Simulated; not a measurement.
# Ni2LaSi2, a composed functional: a self-consistent calculation at fixed positions

Program: an electronic-structure code (development build), plane waves with its own PAW datasets. The cell is strained, with displaced atoms. It was generated, and needn't be a real material.

## Input

Lengths are in Å, energies in eV and positions fractional. Keys for the starting density, mixing and convergence are left out.

```yaml
crystal:
  lattice:
    - [-0.001904, 4.099558, -0.056935]
    - [4.055686, -0.001904, -0.062343]
    - [2.100569, 2.116114, -4.714957]
  atoms:
    - { symbol: Ni, position: [0.740732, 0.251308, 0.499318] }
    - { symbol: Ni, position: [0.247176, 0.750582, 0.489519] }
    - { symbol: La, position: [0.970371, 0.00655, 0.001989] }
    - { symbol: Si, position: [0.374102, 0.423972, 0.244153] }
    - { symbol: Si, position: [0.658917, 0.608172, 0.706678] }
kpoints:
  mp_grid: { grid: [3, 3, 3], shift: [0, 0, 0] }
magnetization:
  spin_polarized: false
scf:
  occupations: { method: gaussian, width: 0.0162 }
hamiltonian:
  pseudopotentials: { kind: paw }
  xc: { preset: r2scan0, exx: 0.206 }
basis:
  ecutwfc: 500
```

## Result

The hybrid ran on the mesh above. Its free energy and density were then corrected to a 5×5×4 mesh, by adding the change that an r2SCAN run showed between the two meshes.

- Free energy: -19231.1340 eV per cell, -3846.2268 eV per atom (its zero depends on the PAW datasets)
- Valence electrons: 55
- k-points at the start of the run: 14
- Spin: not polarised

Electrons near each atom are the smooth valence density's integral over a sphere (radii in Å: Ni 1.38, La 1.40, Si 1.40). The spheres may overlap, only waves up to 11 Å⁻¹ are summed, and the values aren't ionic charges.

| Atom | Electrons |
|---|---|
| Ni 1 | 18.11 |
| Ni 2 | 18.14 |
| La 3 | 8.31 |
| Si 4 | 3.71 |
| Si 5 | 3.88 |

Long-wave Fourier components of the smooth valence density, as its integral over the cell times exp(-iG·r), in electrons:

| h k l | d, Å | Re | Im |
|---|---|---|---|
| 0 0 1 | 4.652 | -25.5 | -1.29 |
| 1 0 1 | 3.791 | 2.64 | 0.83 |
| 0 1 1 | 3.760 | 4.99 | -0.36 |
| 1 0 0 | 3.712 | 2.57 | 1.24 |
| 0 1 0 | 3.675 | 2.43 | 0.07 |
| 1 -1 0 | 2.885 | -21.5 | -0.39 |
| 1 1 1 | 2.880 | -21.4 | -1.44 |
| 1 0 2 | 2.508 | 4.59 | 0.71 |
| 0 1 2 | 2.501 | 2.12 | -0.07 |
| 1 1 2 | 2.496 | 26.9 | 2.82 |
| 1 -1 -1 | 2.454 | 26.6 | 0.90 |
| 1 -1 1 | 2.449 | 27.1 | 2.51 |
| 1 0 -1 | 2.440 | 4.53 | 0.29 |
| 0 1 -1 | 2.427 | 2.38 | -0.20 |

This state isn't known to be the ground state.
